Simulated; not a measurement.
# MnF3, a composed functional: a self-consistent calculation at fixed positions

Program: an electronic-structure code (development build), plane waves with its own PAW datasets. The system is an isolated atom, molecule or cluster in a periodic box.

## Input

Lengths are in Å, energies in eV and positions fractional. Keys for the starting density, mixing and convergence are left out.

```yaml
crystal:
  lattice:
    - [12.960819, 0.0, 0.0]
    - [0.0, 12.960819, 0.0]
    - [0.0, 0.0, 12.960819]
  atoms:
    - { symbol: Mn, position: [0.5, 0.5, 0.5], spin: 4.5 }
    - { symbol: F, position: [0.656684661, 0.5, 0.5] }
    - { symbol: F, position: [0.42165767, 0.635692896, 0.5] }
    - { symbol: F, position: [0.42165767, 0.364307104, 0.5] }
kpoints:
  mp_grid: { grid: [1, 1, 1], shift: [0.0, 0.0, 0.0] }
magnetization:
  spin_polarized: true
scf:
  occupations: { method: fermi_dirac }
hamiltonian:
  pseudopotentials: { kind: paw }
  xc: { exchange: rpbe, correlation: lyp }
basis:
  ecutwfc: 420
```

## Result

- Free energy: -6337.1054 eV per cell, -1584.2763 eV per atom (its zero depends on the PAW datasets)
- Energy extrapolated to zero smearing: -6337.0358 eV per cell
- Valence electrons: 36
- k-points at the start of the run: 1
- Spin: collinear
- Total spin moment of the cell: about 4.0 μB

Electrons near each atom are the smooth valence density's integral over a sphere (radii in Å: Mn 1.40, F 0.96). The spheres may overlap, only waves up to 11 Å⁻¹ are summed, and the values aren't ionic charges. The spin moments are the program's own, from other spheres that don't overlap.

| Atom | Electrons | Spin moment, μB |
|---|---|---|
| Mn 1 | 13.76 | 3.50 |
| F 2 | 6.54 | -0.02 |
| F 3 | 6.54 | -0.02 |
| F 4 | 6.54 | -0.02 |

Long-wave Fourier components of the smooth valence density, as its integral over the cell times exp(-iG·r), in electrons:

| h k l | d, Å | Re | Im |
|---|---|---|---|
| 0 0 1 | 12.961 | -35.3 | 0.00 |
| 0 1 0 | 12.961 | -30.4 | 0.00 |
| 1 0 0 | 12.961 | -30.4 | -0.81 |
| 0 1 1 | 9.165 | 29.9 | 0.00 |
| 0 1 -1 | 9.165 | 29.9 | 0.00 |
| 1 0 1 | 9.165 | 29.9 | 0.79 |
| 1 0 -1 | 9.165 | 29.9 | 0.79 |
| 1 1 0 | 9.165 | 25.6 | -1.49 |
| 1 -1 0 | 9.165 | 25.6 | -1.49 |
| 1 1 1 | 7.483 | -25.1 | 1.47 |
| 1 1 -1 | 7.483 | -25.1 | 1.47 |
| 1 -1 1 | 7.483 | -25.1 | 1.47 |
| 1 -1 -1 | 7.483 | -25.1 | 1.47 |
| 0 0 2 | 6.480 | 33.5 | 0.00 |

This state isn't known to be the ground state.
